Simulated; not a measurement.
# Dy2Te, a composed functional: a self-consistent calculation at fixed positions

Program: an electronic-structure code (development build), plane waves with its own PAW datasets. The cell is a crystal's, with a point defect. It was generated, and needn't be a real material.

## Input

Lengths are in Å, energies in eV and positions fractional. Keys for the starting density, mixing and convergence are left out.

```yaml
crystal:
  lattice:
    - [-2.964647, 6.021533, 3.053073]
    - [2.937805, 0.021798, 2.982636]
    - [2.976668, 3.02531, -0.017066]
  atoms:
    - { symbol: Dy, position: [0.996064, 0.024224, 0.998075] }
    - { symbol: Dy, position: [0.501535, 0.478064, 0.014905] }
    - { symbol: Te, position: [0.229207, 0.74603, 0.499822] }
kpoints:
  mp_grid: { grid: [3, 5, 5], shift: [0.5, 0.0, 0.0] }
magnetization:
  spin_polarized: false
scf:
  occupations: { method: fermi_dirac }
  lower_state_search: "off"
hamiltonian:
  pseudopotentials: { kind: paw }
  xc: { exchange: { slater: 0.66, pbe: 0.34 }, correlation: pbesol }
basis:
  ecutwfc: 420
```

## Result

- Free energy: -27697.7290 eV per cell, -9232.5763 eV per atom (its zero depends on the PAW datasets)
- Energy extrapolated to zero smearing: -27696.9143 eV per cell
- Valence electrons: 56
- k-points at the start of the run: 38
- Spin: not polarised

Electrons near each atom are the smooth valence density's integral over a sphere (radii in Å: Dy 1.40, Te 1.40). The spheres may overlap, only waves up to 11 Å⁻¹ are summed, and the values aren't ionic charges.

| Atom | Electrons |
|---|---|
| Dy 1 | 17.92 |
| Dy 2 | 17.84 |
| Te 3 | 14.33 |

Long-wave Fourier components of the smooth valence density, as its integral over the cell times exp(-iG·r), in electrons:

| h k l | d, Å | Re | Im |
|---|---|---|---|
| 1 0 0 | 6.951 | 1.87 | -13.6 |
| 1 0 1 | 3.636 | -1.36 | 12.8 |
| 0 1 0 | 3.598 | -0.29 | 6.69 |
| 0 1 1 | 3.578 | 0.18 | -13.3 |
| 0 0 1 | 3.481 | 17.1 | -1.15 |
| 2 0 0 | 3.475 | 17.5 | -2.35 |
| 1 1 1 | 3.454 | 17.2 | -2.78 |
| 1 -1 0 | 3.421 | 16.8 | -0.71 |
| 2 0 1 | 3.013 | 34.5 | 1.80 |
| 1 1 0 | 3.008 | 34.5 | 1.47 |
| 1 -1 -1 | 2.963 | 34.3 | 2.37 |
| 1 0 -1 | 2.765 | -1.08 | 7.63 |
| 2 1 1 | 2.764 | -2.53 | 6.83 |
| 2 -1 0 | 2.721 | -2.10 | 12.4 |

This state isn't known to be the ground state.
